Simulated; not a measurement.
# F6MgPd, r2SCAN with spin-orbit coupling: a self-consistent calculation at fixed positions

Program: an electronic-structure code (development build), plane waves with its own PAW datasets. The cell is strained, with displaced atoms. It was generated, and needn't be a real material.

## Input

Lengths are in Å, energies in eV and positions fractional. Keys for the starting density, mixing and convergence are left out.

```yaml
crystal:
  lattice:
    - [2.565572, 4.478171, 0.066159]
    - [-2.426908, 4.398113, 0.133985]
    - [-0.107419, -2.854501, 4.561392]
  atoms:
    - { symbol: F, position: [0.247143, 0.600908, 0.771553] }
    - { symbol: F, position: [0.913378, 0.246159, 0.795626] }
    - { symbol: F, position: [0.626393, 0.884096, 0.76616] }
    - { symbol: F, position: [0.75292, 0.374239, 0.243904] }
    - { symbol: F, position: [0.05457, 0.775458, 0.188674] }
    - { symbol: F, position: [0.404258, 0.084082, 0.233885] }
    - { symbol: Mg, position: [0.487934, 0.524384, 0.528206] }
    - { symbol: Pd, position: [0.00116, 0.015409, 0.977601], spin: 1, spin_axis: [-0.01996, -0.53038, 0.84753] }
kpoints:
  mp_grid: { grid: [4, 4, 4], shift: [0.0, 0.0, 0.5] }
magnetization:
  noncollinear: true
  spin_orbit: true
scf:
  occupations: { method: fermi_dirac }
hamiltonian:
  pseudopotentials: { kind: paw_fr }
  xc: r2scan
basis:
  ecutwfc: 500
```

## Result

- Free energy: -13761.2746 eV per cell, -1720.1593 eV per atom (its zero depends on the PAW datasets)
- Energy extrapolated to zero smearing: -13761.2721 eV per cell
- Valence electrons: 70
- k-points at the start of the run: 64
- Spin: spinor wavefunctions, with every site's spin moment under 0.01 μB

Electrons near each atom are the smooth valence density's integral over a sphere (radii in Å: F 0.96, Mg 1.40, Pd 1.40). The spheres may overlap, only waves up to 11 Å⁻¹ are summed, and the values aren't ionic charges.

| Atom | Electrons |
|---|---|
| F 1 | 6.73 |
| F 2 | 7.07 |
| F 3 | 6.71 |
| F 4 | 6.69 |
| F 5 | 6.79 |
| F 6 | 6.66 |
| Mg 7 | 9.15 |
| Pd 8 | 18.88 |

Long-wave Fourier components of the smooth valence density, as the integral over the cell of the density times exp(-iG·r), in electrons:

| h k l | d, Å | Re | Im |
|---|---|---|---|
| 0 0 1 | 4.623 | 12.8 | 3.48 |
| 1 0 0 | 4.200 | 7.78 | 1.36 |
| 1 1 -1 | 4.168 | 7.19 | -2.57 |
| 0 1 0 | 4.152 | 7.59 | 0.14 |
| 1 1 0 | 3.815 | 22.4 | -1.18 |
| 1 0 -1 | 3.724 | 23.3 | -0.76 |
| 0 1 -1 | 3.575 | 23.7 | 0.16 |
| 0 1 1 | 2.759 | 14.4 | -2.68 |
| 1 0 1 | 2.723 | 18.8 | 0.71 |
| 1 1 -2 | 2.672 | 11.4 | -2.23 |
| 2 1 -1 | 2.580 | 2.01 | -1.70 |
| 1 2 -1 | 2.507 | -0.68 | -3.95 |
| 1 -1 0 | 2.495 | 3.89 | 2.77 |
| 1 1 1 | 2.401 | 4.05 | 2.53 |

This state isn't known to be the ground state.
